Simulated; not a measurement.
# PdCoN2, PBE +U: a self-consistent calculation at fixed positions

Program: an electronic-structure code (development build), plane waves with its own PAW datasets. The cell is a known structure type with other elements put in, then strained and with its atoms displaced. It was generated, and needn't be a real material.

## Input

Lengths are in Å, energies in eV and positions fractional. Keys for the starting density, mixing and convergence are left out.

```yaml
crystal:
  lattice:
    - [1.458013, 2.515534, 0.000141]
    - [-1.452679, 2.512454, 0.000806]
    - [-0.003171, -1.674851, 6.076822]
  atoms:
    - { symbol: Pd, position: [0.995167, 0.00541, 0.993462], spin: 1.0 }
    - { symbol: Co, position: [0.503834, 0.514782, 0.499264], spin: 3.0 }
    - { symbol: "N", position: [0.111426, 0.122315, 0.340115] }
    - { symbol: "N", position: [0.881282, 0.881981, 0.67033] }
kpoints:
  mp_grid: { grid: [7, 7, 3], shift: [0.5, 0.5, 0.5] }
magnetization:
  spin_polarized: true
scf:
  occupations: { method: fermi_dirac }
hamiltonian:
  pseudopotentials: { kind: paw }
  xc: pbe
  hubbard:
    projectors: all-electron-ortho-atomic
    sites:
      - { species: Co, l: d, u: 6.3, j: 0.62 }
      - { species: Pd, l: d, u: 3.24, j: 0.87 }
    double_counting: amf
basis:
  ecutwfc: 420
```

## Result

- Free energy: -12866.3699 eV per cell, -3216.5925 eV per atom (its zero depends on the PAW datasets)
- Energy extrapolated to zero smearing: -12866.3373 eV per cell
- Valence electrons: 45
- k-points at the start of the run: 74
- Spin: collinear
- Total spin moment of the cell: about 1.1 μB

Electrons near each atom are the smooth valence density's integral over a sphere (radii in Å: Pd 1.40, Co 1.39, N 1.02). The spheres may overlap, only waves up to 11 Å⁻¹ are summed, and the values aren't ionic charges. The spin moments are the program's own, from other spheres that don't overlap.

| Atom | Electrons | Spin moment, μB |
|---|---|---|
| Pd 1 | 17.31 | 0.04 |
| Co 2 | 17.64 | 0.50 |
| N 3 | 4.84 | 0.17 |
| N 4 | 4.85 | 0.19 |

Long-wave Fourier components of the smooth valence density, as its integral over the cell times exp(-iG·r), in electrons:

| h k l | d, Å | Re | Im |
|---|---|---|---|
| 0 0 1 | 6.077 | -4.17 | 0.73 |
| 0 0 2 | 3.039 | 20.9 | 1.30 |
| 1 0 0 | 2.498 | 2.76 | 0.66 |
| 0 1 0 | 2.493 | 2.67 | 0.65 |
| 1 1 -1 | 2.490 | 3.16 | 1.12 |
| 1 0 -1 | 2.430 | 21.5 | -0.36 |
| 0 1 -1 | 2.426 | 21.6 | -1.75 |
| 1 1 0 | 2.424 | 20.8 | -1.31 |
| 1 0 1 | 2.206 | 14.2 | 0.45 |
| 0 1 1 | 2.204 | 14.1 | -0.63 |
| 1 1 -2 | 2.201 | 14.2 | -2.36 |
| 1 0 -2 | 2.074 | -6.08 | -0.44 |
| 0 1 -2 | 2.071 | -6.13 | -0.12 |
| 1 1 1 | 2.070 | -5.67 | 1.48 |

This state isn't known to be the ground state.
